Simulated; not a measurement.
# Rb2O10Bi2C2, r2SCAN: a self-consistent calculation at fixed positions

Program: an electronic-structure code (development build), plane waves with its own PAW datasets. The cell is a known structure type with other elements put in, at an estimated volume. It was generated, and needn't be a real material.

## Input

Lengths are in Å, energies in eV and positions fractional. Keys for the starting density, mixing and convergence are left out.

```yaml
crystal:
  lattice:
    - [2.570793, 4.452744, 0.0]
    - [-2.570793, 4.452744, 0.0]
    - [0.0, 0.0, 10.5041]
  atoms:
    - { symbol: Rb, position: [0.0, 0.0, 0.0] }
    - { symbol: Rb, position: [0.0, 0.0, 0.5] }
    - { symbol: O, position: [0.3333, 0.3334, 0.435] }
    - { symbol: O, position: [0.6666, 0.6667, 0.935] }
    - { symbol: O, position: [0.3333, 0.3334, 0.065] }
    - { symbol: O, position: [0.6667, 0.6667, 0.565] }
    - { symbol: Bi, position: [0.3333, 0.3334, 0.25] }
    - { symbol: Bi, position: [0.6666, 0.6667, 0.75] }
    - { symbol: O, position: [0.811, 0.811, 0.25] }
    - { symbol: O, position: [0.189, 0.622, 0.75] }
    - { symbol: O, position: [0.378, 0.811, 0.25] }
    - { symbol: O, position: [0.189, 0.189, 0.75] }
    - { symbol: O, position: [0.811, 0.378, 0.25] }
    - { symbol: O, position: [0.622, 0.189, 0.75] }
    - { symbol: C, position: [0.6667, 0.6666, 0.25] }
    - { symbol: C, position: [0.3334, 0.3333, 0.75] }
kpoints:
  mp_grid: { grid: [4, 4, 2], shift: [0.0, 0.0, 0.0] }
magnetization:
  spin_polarized: false
scf:
  occupations: { method: fermi_dirac, width: 0.0993 }
  lower_state_search: "off"
hamiltonian:
  pseudopotentials: { kind: paw }
  xc: r2scan
basis:
  ecutwfc: 500
```

## Result

- Free energy: -37561.1559 eV per cell, -2347.5722 eV per atom (its zero depends on the PAW datasets)
- Energy extrapolated to zero smearing: -37561.1558 eV per cell
- Valence electrons: 116
- k-points at the start of the run: 20
- Spin: not polarised

Electrons near each atom are the smooth valence density's integral over a sphere (radii in Å: Rb 1.40, O 0.95, Bi 1.40, C 1.06). The spheres may overlap, only waves up to 11 Å⁻¹ are summed, and the values aren't ionic charges.

| Atom | Electrons |
|---|---|
| Rb 1 | 7.47 |
| Rb 2 | 7.47 |
| O 3 | 5.56 |
| O 4 | 5.56 |
| O 5 | 5.56 |
| O 6 | 5.56 |
| Bi 7 | 12.90 |
| Bi 8 | 12.90 |
| O 9 | 5.96 |
| O 10 | 5.96 |
| O 11 | 5.96 |
| O 12 | 5.96 |
| O 13 | 5.96 |
| O 14 | 5.96 |
| C 15 | 5.99 |
| C 16 | 5.99 |

Long-wave Fourier components of the smooth valence density, as its integral over the cell times exp(-iG·r), in electrons:

| h k l | d, Å | Re | Im |
|---|---|---|---|
| 0 0 2 | 5.252 | -33.2 | 0.00 |
| 0 1 0 | 4.453 | -11.5 | 0.01 |
| 1 0 0 | 4.453 | -11.5 | 0.00 |
| 1 1 0 | 4.453 | -11.5 | 0.00 |
| 0 1 1 | 4.100 | -8.02 | 0.01 |
| 0 1 -1 | 4.100 | 8.02 | -0.01 |
| 1 0 1 | 4.100 | -8.02 | -0.01 |
| 1 0 -1 | 4.100 | 8.02 | 0.01 |
| 1 1 1 | 4.100 | 8.03 | 0.00 |
| 1 1 -1 | 4.100 | -8.02 | 0.00 |
| 0 1 2 | 3.396 | 13.7 | 0.00 |
| 0 1 -2 | 3.396 | 13.7 | 0.00 |
| 1 0 2 | 3.396 | 13.7 | 0.00 |
| 1 0 -2 | 3.396 | 13.7 | 0.00 |

This state isn't known to be the ground state.
